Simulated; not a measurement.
# Sm4Tl2, PBE: a self-consistent calculation at fixed positions

Program: an electronic-structure code (development build), plane waves with its own PAW datasets. The cell is strained, with displaced atoms. It was generated, and needn't be a real material.

## Input

Lengths are in Å, energies in eV and positions fractional. Keys for the starting density, mixing and convergence are left out.

```yaml
crystal:
  lattice:
    - [5.40155, 0.069517, -0.01042]
    - [-2.640571, 4.608864, 0.030972]
    - [-0.012982, 0.037061, 6.708617]
  atoms:
    - { symbol: Sm, position: [0.351683, 0.680153, 0.7457] }
    - { symbol: Sm, position: [0.681977, 0.375223, 0.241981] }
    - { symbol: Tl, position: [0.327766, 0.642019, 0.221246] }
    - { symbol: Tl, position: [0.675519, 0.326706, 0.704092] }
    - { symbol: Sm, position: [0.021174, 0.010039, 0.976002] }
    - { symbol: Sm, position: [0.00336, 0.985184, 0.477927] }
kpoints:
  mp_grid: { grid: [4, 4, 3], shift: [0.0, 0.5, 0.0] }
magnetization:
  spin_polarized: false
scf:
  occupations: { method: fermi_dirac }
  lower_state_search: "off"
hamiltonian:
  pseudopotentials: { kind: paw }
  xc: pbe
basis:
  ecutwfc: 420
```

## Result

- Free energy: -55850.0799 eV per cell, -9308.3467 eV per atom (its zero depends on the PAW datasets)
- Energy extrapolated to zero smearing: -55848.6120 eV per cell
- Valence electrons: 90
- k-points at the start of the run: 24
- Spin: not polarised

Electrons near each atom are the smooth valence density's integral over a sphere (radii in Å: Sm 1.40, Tl 1.40). The spheres may overlap, only waves up to 11 Å⁻¹ are summed, and the values aren't ionic charges.

| Atom | Electrons |
|---|---|
| Sm 1 | 13.78 |
| Sm 2 | 13.81 |
| Tl 3 | 11.49 |
| Tl 4 | 11.48 |
| Sm 5 | 13.76 |
| Sm 6 | 13.77 |

Long-wave Fourier components of the smooth valence density, as its integral over the cell times exp(-iG·r), in electrons:

| h k l | d, Å | Re | Im |
|---|---|---|---|
| 0 0 1 | 6.708 | -0.90 | -0.11 |
| 1 0 0 | 4.721 | 2.67 | -0.45 |
| 0 1 0 | 4.642 | -0.48 | 1.71 |
| 1 -1 0 | 4.616 | 4.39 | -1.85 |
| 1 0 1 | 3.865 | 3.57 | -5.66 |
| 1 0 -1 | 3.857 | -3.12 | -2.50 |
| 0 1 1 | 3.837 | -2.85 | 5.80 |
| 1 -1 -1 | 3.819 | 5.47 | 5.86 |
| 0 1 -1 | 3.798 | 2.67 | -3.51 |
| 1 -1 1 | 3.787 | -3.86 | 0.46 |
| 0 0 2 | 3.354 | -14.6 | -3.02 |
| 1 0 2 | 2.737 | 29.7 | 6.08 |
| 0 1 2 | 2.733 | 28.3 | 6.82 |
| 1 0 -2 | 2.732 | 26.1 | -9.04 |

This state isn't known to be the ground state.
